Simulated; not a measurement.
# Zn6Ge3La2, RPBE: a self-consistent calculation at fixed positions

Program: an electronic-structure code (development build), plane waves with its own PAW datasets. The cell is a slab in vacuum. It was generated, and needn't be a real material.

## Input

Lengths are in Å, energies in eV and positions fractional. Keys for the starting density, mixing and convergence are left out.

```yaml
crystal:
  lattice:
    - [7.560277, 0.0, 0.0]
    - [0.041434, -4.339957, 0.0]
    - [0.0, 0.0, 22.48018424]
  atoms:
    - { symbol: Zn, position: [0.774714, 0.077797, 0.61935879] }
    - { symbol: Zn, position: [0.496293, 0.067047, 0.56444256] }
    - { symbol: Zn, position: [0.954933, 0.00742, 0.37811078] }
    - { symbol: Ge, position: [0.935442, 0.582913, 0.62079105] }
    - { symbol: Ge, position: [0.367799, 0.530785, 0.50728286] }
    - { symbol: Ge, position: [0.872354, 0.549191, 0.42847884] }
    - { symbol: La, position: [0.059019, 0.049123, 0.52035346] }
    - { symbol: La, position: [0.564213, 0.039346, 0.41903849] }
    - { symbol: Zn, position: [0.279677, 0.552199, 0.62188922] }
    - { symbol: Zn, position: [0.202875, 0.496267, 0.40299008] }
    - { symbol: Zn, position: [0.711766, 0.521167, 0.52820691] }
kpoints:
  mp_grid: { grid: [3, 4, 1], shift: [0.0, 0.5, 0.0] }
magnetization:
  spin_polarized: false
scf:
  occupations: { method: fermi_dirac }
  lower_state_search: "off"
hamiltonian:
  pseudopotentials: { kind: paw }
  xc: rpbe
efield:
  axis: 3
  dipole_correction: true
  amplitude: 0.264
basis:
  ecutwfc: 420
```

## Result

- Free energy: -45368.9196 eV per cell, -4124.4472 eV per atom (its zero depends on the PAW datasets)
- Energy extrapolated to zero smearing: -45368.8021 eV per cell
- Valence electrons: 136
- k-points at the start of the run: 6
- Spin: not polarised

Electrons near each atom are the smooth valence density's integral over a sphere (radii in Å: Zn 1.40, Ge 1.40, La 1.40). The spheres may overlap, only waves up to 11 Å⁻¹ are summed, and the values aren't ionic charges.

| Atom | Electrons |
|---|---|
| Zn 1 | 11.27 |
| Zn 2 | 11.24 |
| Zn 3 | 11.16 |
| Ge 4 | 12.94 |
| Ge 5 | 13.00 |
| Ge 6 | 13.08 |
| La 7 | 8.19 |
| La 8 | 8.17 |
| Zn 9 | 10.97 |
| Zn 10 | 11.11 |
| Zn 11 | 11.26 |

Long-wave Fourier components of the smooth valence density, as its integral over the cell times exp(-iG·r), in electrons:

| h k l | d, Å | Re | Im |
|---|---|---|---|
| 0 0 1 | 22.480 | -115 | 8.33 |
| 0 0 2 | 11.240 | 62.4 | -11.2 |
| 1 0 0 | 7.560 | 12.3 | 8.25 |
| 0 0 3 | 7.493 | -5.07 | 7.34 |
| 1 0 1 | 7.166 | -9.14 | -12.0 |
| 1 0 -1 | 7.166 | -3.78 | -0.98 |
| 1 0 2 | 6.273 | -3.58 | 12.2 |
| 1 0 -2 | 6.273 | -11.2 | -8.05 |
| 0 0 4 | 5.620 | -31.8 | -0.46 |
| 1 0 3 | 5.322 | 17.8 | -10.2 |
| 1 0 -3 | 5.322 | 23.1 | 15.9 |
| 1 0 4 | 4.510 | -25.1 | 7.44 |
| 1 0 -4 | 4.510 | -24.8 | -20.0 |
| 0 0 5 | 4.496 | 37.2 | -3.21 |

This state isn't known to be the ground state.
